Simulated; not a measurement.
# Pd5CuSe, r2SCAN: a self-consistent calculation at fixed positions

Program: an electronic-structure code (development build), plane waves with its own PAW datasets. The cell is a crystal's, with a point defect. It was generated, and needn't be a real material.

## Input

Lengths are in Å, energies in eV and positions fractional. Keys for the starting density, mixing and convergence are left out.

```yaml
crystal:
  lattice:
    - [3.757175, 0.002053, 0.004488]
    - [0.002053, 3.815967, 0.057151]
    - [0.007883, 0.100377, 6.758087]
  atoms:
    - { symbol: Pd, position: [0.512869, 0.999845, 0.721131] }
    - { symbol: Pd, position: [0.998442, 0.528438, 0.732454] }
    - { symbol: Pd, position: [0.496567, 0.031986, 0.285247] }
    - { symbol: Pd, position: [0.008853, 0.49862, 0.272453] }
    - { symbol: Pd, position: [0.007119, 0.991275, 0.995315] }
    - { symbol: Cu, position: [0.51129, 0.488204, 0.004345] }
    - { symbol: Se, position: [0.975976, 0.010011, 0.507925] }
kpoints:
  mp_grid: { grid: [5, 5, 3], shift: [0.0, 0.5, 0.5] }
magnetization:
  spin_polarized: false
scf:
  occupations: { method: fermi_dirac }
  lower_state_search: "off"
hamiltonian:
  pseudopotentials: { kind: paw }
  xc: r2scan
basis:
  ecutwfc: 500
```

## Result

- Free energy: -47037.9945 eV per cell, -6719.7135 eV per atom (its zero depends on the PAW datasets)
- Energy extrapolated to zero smearing: -47037.9471 eV per cell
- Valence electrons: 125
- k-points at the start of the run: 38
- Spin: not polarised

Electrons near each atom are the smooth valence density's integral over a sphere (radii in Å: Pd 1.40, Cu 1.40, Se 1.40). The spheres may overlap, only waves up to 11 Å⁻¹ are summed, and the values aren't ionic charges.

| Atom | Electrons |
|---|---|
| Pd 1 | 17.75 |
| Pd 2 | 17.72 |
| Pd 3 | 17.65 |
| Pd 4 | 17.65 |
| Pd 5 | 17.61 |
| Cu 6 | 18.79 |
| Se 7 | 15.91 |

Long-wave Fourier components of the smooth valence density, as its integral over the cell times exp(-iG·r), in electrons:

| h k l | d, Å | Re | Im |
|---|---|---|---|
| 0 0 1 | 6.756 | 9.11 | 0.91 |
| 0 1 0 | 3.815 | 9.80 | -1.61 |
| 1 0 0 | 3.757 | 9.68 | 2.56 |
| 0 0 2 | 3.378 | -8.38 | 0.45 |
| 0 1 1 | 3.365 | -20.8 | 2.47 |
| 1 0 1 | 3.287 | -14.2 | 0.11 |
| 1 0 -1 | 3.280 | -9.93 | -2.58 |
| 0 1 -1 | 3.280 | -11.1 | -1.25 |
| 1 1 0 | 2.678 | -7.57 | 6.06 |
| 1 -1 0 | 2.675 | -7.80 | -3.68 |
| 0 1 2 | 2.567 | 8.53 | -0.52 |
| 1 0 2 | 2.515 | 5.83 | 2.00 |
| 1 1 1 | 2.509 | 19.8 | -1.19 |
| 1 0 -2 | 2.509 | 4.25 | 1.55 |

This state isn't known to be the ground state.
